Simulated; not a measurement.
# Sn8Ni8Co8, a composed functional: a self-consistent calculation at fixed positions

Program: an electronic-structure code (development build), plane waves with its own PAW datasets. The cell is a slab in vacuum. It was generated, and needn't be a real material.

## Input

Lengths are in Å, energies in eV and positions fractional. Keys for the starting density, mixing and convergence are left out.

```yaml
crystal:
  lattice:
    - [4.088483, 0.0, 0.0]
    - [0.045289, 5.230652, 0.0]
    - [0.0, 0.0, 30.2801025]
  atoms:
    - { symbol: Sn, position: [0.429746, 0.269829, 0.28071239] }
    - { symbol: Sn, position: [0.904461, 0.25396, 0.40259961] }
    - { symbol: Sn, position: [0.39875, 0.297448, 0.51387825] }
    - { symbol: Sn, position: [0.855054, 0.341316, 0.63710551] }
    - { symbol: Sn, position: [0.924688, 0.790544, 0.31959128] }
    - { symbol: Sn, position: [0.381411, 0.787584, 0.43604647] }
    - { symbol: Sn, position: [0.873929, 0.806269, 0.55729533] }
    - { symbol: Sn, position: [0.392978, 0.810823, 0.67623845] }
    - { symbol: Ni, position: [0.391172, 0.752892, 0.28314766] }
    - { symbol: Ni, position: [0.915053, 0.773441, 0.39381144] }
    - { symbol: Ni, position: [0.405392, 0.787983, 0.51592282] }
    - { symbol: Ni, position: [0.828166, 0.820299, 0.63025302] }
    - { symbol: Ni, position: [0.899296, 0.255367, 0.32015633] }
    - { symbol: Ni, position: [0.407415, 0.280288, 0.43854863] }
    - { symbol: Ni, position: [0.885928, 0.311988, 0.5568961] }
    - { symbol: Ni, position: [0.407652, 0.304671, 0.67052176] }
    - { symbol: Co, position: [0.415698, 0.979131, 0.36191384] }
    - { symbol: Co, position: [0.923689, 0.034151, 0.47967277] }
    - { symbol: Co, position: [0.394683, 0.056712, 0.59783023] }
    - { symbol: Co, position: [0.817973, 0.092355, 0.71681818] }
    - { symbol: Co, position: [0.412315, 0.526601, 0.36332291] }
    - { symbol: Co, position: [0.923583, 0.520897, 0.48279194] }
    - { symbol: Co, position: [0.383968, 0.593789, 0.59888703] }
    - { symbol: Co, position: [0.838159, 0.59038, 0.71928761] }
kpoints:
  mp_grid: { grid: [5, 4, 1], shift: [0.0, 0.5, 0.0] }
magnetization:
  spin_polarized: false
scf:
  occupations: { method: fermi_dirac }
  lower_state_search: "off"
hamiltonian:
  pseudopotentials: { kind: paw }
  xc: { exchange: { rpbe: 0.67, rpw86: 0.33 }, correlation: lyp }
efield:
  axis: 3
  dipole_correction: true
  amplitude: -0.288
basis:
  ecutwfc: 420
```

## Result

- Free energy: -136252.9155 eV per cell, -5677.2048 eV per atom (its zero depends on the PAW datasets)
- Energy extrapolated to zero smearing: -136252.4516 eV per cell
- Valence electrons: 392
- k-points at the start of the run: 10
- Spin: not polarised

Electrons near each atom are the smooth valence density's integral over a sphere (radii in Å: Sn 1.40, Ni 1.38, Co 1.39). The spheres may overlap, only waves up to 11 Å⁻¹ are summed, and the values aren't ionic charges.

| Atom | Electrons |
|---|---|
| Sn 1 | 12.48 |
| Sn 2 | 12.74 |
| Sn 3 | 12.83 |
| Sn 4 | 12.90 |
| Sn 5 | 12.86 |
| Sn 6 | 12.80 |
| Sn 7 | 12.90 |
| Sn 8 | 12.67 |
| Ni 9 | 17.85 |
| Ni 10 | 18.37 |
| Ni 11 | 18.18 |
| Ni 12 | 18.37 |
| Ni 13 | 18.02 |
| Ni 14 | 18.34 |
| Ni 15 | 18.07 |
| Ni 16 | 18.22 |
| Co 17 | 17.01 |
| Co 18 | 16.91 |
| Co 19 | 16.85 |
| Co 20 | 16.37 |
| Co 21 | 16.84 |
| Co 22 | 16.93 |
| Co 23 | 16.96 |
| Co 24 | 16.36 |

Long-wave Fourier components of the smooth valence density, as its integral over the cell times exp(-iG·r), in electrons:

| h k l | d, Å | Re | Im |
|---|---|---|---|
| 0 0 1 | 30.280 | -262 | -2.13 |
| 0 0 2 | 15.140 | 23.1 | 1.42 |
| 0 0 3 | 10.093 | 82.3 | 1.68 |
| 0 0 4 | 7.570 | -22.8 | -3.90 |
| 0 0 5 | 6.056 | -40.8 | 2.27 |
| 0 1 0 | 5.231 | 2.06 | 6.73 |
| 0 1 1 | 5.154 | 3.10 | -6.92 |
| 0 1 -1 | 5.154 | -6.40 | -0.54 |
| 0 0 6 | 5.047 | 17.9 | 2.91 |
| 0 1 2 | 4.944 | -2.49 | 1.58 |
| 0 1 -2 | 4.944 | 1.83 | -5.50 |
| 0 1 3 | 4.644 | -2.22 | 4.58 |
| 0 1 -3 | 4.644 | 9.51 | 6.79 |
| 0 0 7 | 4.326 | 18.6 | -7.44 |

This state isn't known to be the ground state.
